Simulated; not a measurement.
# Ir2O6Bi2, PBEsol +U: a self-consistent calculation at fixed positions

Program: an electronic-structure code (development build), plane waves with its own PAW datasets. The cell is a known structure type with other elements put in, at an estimated volume. It was generated, and needn't be a real material.

## Input

Lengths are in Å, energies in eV and positions fractional. Keys for the starting density, mixing and convergence are left out.

```yaml
crystal:
  lattice:
    - [4.15967572, 0.0, 0.0]
    - [0.0, 4.15967572, 0.0]
    - [0.0, 0.0, 8.31935144]
  atoms:
    - { symbol: Ir, position: [0.0, 0.0, 0.0], spin: 4.0 }
    - { symbol: Ir, position: [0.0, 0.0, 0.5], spin: 4.0 }
    - { symbol: O, position: [0.5, 0.0, 0.0] }
    - { symbol: O, position: [0.5, 0.0, 0.5] }
    - { symbol: O, position: [0.0, 0.5, 0.0] }
    - { symbol: O, position: [0.0, 0.5, 0.5] }
    - { symbol: O, position: [0.0, 0.0, 0.25] }
    - { symbol: O, position: [0.0, 0.0, 0.75] }
    - { symbol: Bi, position: [0.5, 0.5, 0.25] }
    - { symbol: Bi, position: [0.5, 0.5, 0.75] }
kpoints:
  mp_grid: { grid: [4, 4, 2], shift: [0.0, 0.0, 0.5] }
magnetization:
  spin_polarized: true
scf:
  occupations: { method: gaussian, width: 0.086 }
hamiltonian:
  pseudopotentials: { kind: paw }
  xc: pbesol
  hubbard:
    projectors: all-electron-ortho-atomic
    sites: [{ species: Ir, l: d, u_eff: 2.69 }]
basis:
  ecutwfc: 420
```

## Result

- Free energy: -51432.1669 eV per cell, -5143.2167 eV per atom (its zero depends on the PAW datasets)
- Energy extrapolated to zero smearing: -51432.1631 eV per cell
- Valence electrons: 100
- k-points at the start of the run: 6
- Spin: collinear, with every site's spin moment under 0.01 μB

Electrons near each atom are the smooth valence density's integral over a sphere (radii in Å: Ir 1.40, O 0.95, Bi 1.40). The spheres may overlap, only waves up to 11 Å⁻¹ are summed, and the values aren't ionic charges.

| Atom | Electrons |
|---|---|
| Ir 1 | 16.05 |
| Ir 2 | 16.05 |
| O 3 | 5.56 |
| O 4 | 5.56 |
| O 5 | 5.56 |
| O 6 | 5.56 |
| O 7 | 5.55 |
| O 8 | 5.55 |
| Bi 9 | 12.34 |
| Bi 10 | 12.34 |

Long-wave Fourier components of the smooth valence density, as its integral over the cell times exp(-iG·r), in electrons:

| h k l | d, Å | Re | Im |
|---|---|---|---|
| 0 0 2 | 4.160 | 14.9 | 0.00 |
| 0 1 0 | 4.160 | 14.9 | 0.00 |
| 1 0 0 | 4.160 | 14.9 | 0.00 |
| 0 1 2 | 2.941 | 25.7 | 0.00 |
| 0 1 -2 | 2.941 | 25.7 | 0.00 |
| 1 0 2 | 2.941 | 25.7 | 0.00 |
| 1 0 -2 | 2.941 | 25.7 | 0.00 |
| 1 1 0 | 2.941 | 25.6 | 0.00 |
| 1 -1 0 | 2.941 | 25.6 | 0.00 |
| 1 1 2 | 2.402 | -18.7 | 0.00 |
| 1 1 -2 | 2.402 | -18.7 | 0.00 |
| 1 -1 2 | 2.402 | -18.7 | 0.00 |
| 1 -1 -2 | 2.402 | -18.7 | 0.00 |
| 0 0 4 | 2.080 | 40.3 | 0.00 |

This state isn't known to be the ground state.
